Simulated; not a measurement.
# HgH, PBE: a self-consistent calculation at fixed positions

Program: an electronic-structure code (development build), plane waves with its own PAW datasets. The cell is a known structure type with other elements put in, at an estimated volume. It was generated, and needn't be a real material.

## Input

Lengths are in Å, energies in eV and positions fractional. Keys for the starting density, mixing and convergence are left out.

```yaml
crystal:
  lattice:
    - [3.267841, 0.0, 0.0]
    - [0.0, 3.267841, 0.0]
    - [0.0, 0.0, 3.267841]
  atoms:
    - { symbol: Hg, position: [0.0, 0.0, 0.0] }
    - { symbol: H, position: [0.5, 0.5, 0.5] }
kpoints:
  mp_grid: { grid: [6, 6, 6], shift: [0.0, 0.0, 0.0] }
magnetization:
  spin_polarized: false
scf:
  occupations: { method: fermi_dirac }
  lower_state_search: "off"
hamiltonian:
  pseudopotentials: { kind: paw }
  xc: pbe
basis:
  ecutwfc: 420
```

## Result

- Free energy: -13827.4661 eV per cell, -6913.7331 eV per atom (its zero depends on the PAW datasets)
- Energy extrapolated to zero smearing: -13827.4445 eV per cell
- Valence electrons: 21
- k-points at the start of the run: 20
- Spin: not polarised

Electrons near each atom are the smooth valence density's integral over a sphere (radii in Å: Hg 1.40, H 0.66). The spheres may overlap, only waves up to 11 Å⁻¹ are summed, and the values aren't ionic charges.

| Atom | Electrons |
|---|---|
| Hg 1 | 18.40 |
| H 2 | 0.48 |

Long-wave Fourier components of the smooth valence density, as its integral over the cell times exp(-iG·r), in electrons:

| h k l | d, Å | Re | Im |
|---|---|---|---|
| 0 0 1 | 3.268 | 12.7 | 0.00 |
| 0 1 0 | 3.268 | 12.7 | 0.00 |
| 1 0 0 | 3.268 | 12.7 | 0.00 |
| 0 1 1 | 2.311 | 10.0 | 0.00 |
| 0 1 -1 | 2.311 | 10.0 | 0.00 |
| 1 0 1 | 2.311 | 10.0 | 0.00 |
| 1 0 -1 | 2.311 | 10.0 | 0.00 |
| 1 1 0 | 2.311 | 10.0 | 0.00 |
| 1 -1 0 | 2.311 | 10.0 | 0.00 |
| 1 1 1 | 1.887 | 6.79 | 0.00 |
| 1 1 -1 | 1.887 | 6.79 | 0.00 |
| 1 -1 1 | 1.887 | 6.79 | 0.00 |
| 1 -1 -1 | 1.887 | 6.79 | 0.00 |
| 0 0 2 | 1.634 | 5.56 | 0.00 |

This state isn't known to be the ground state.
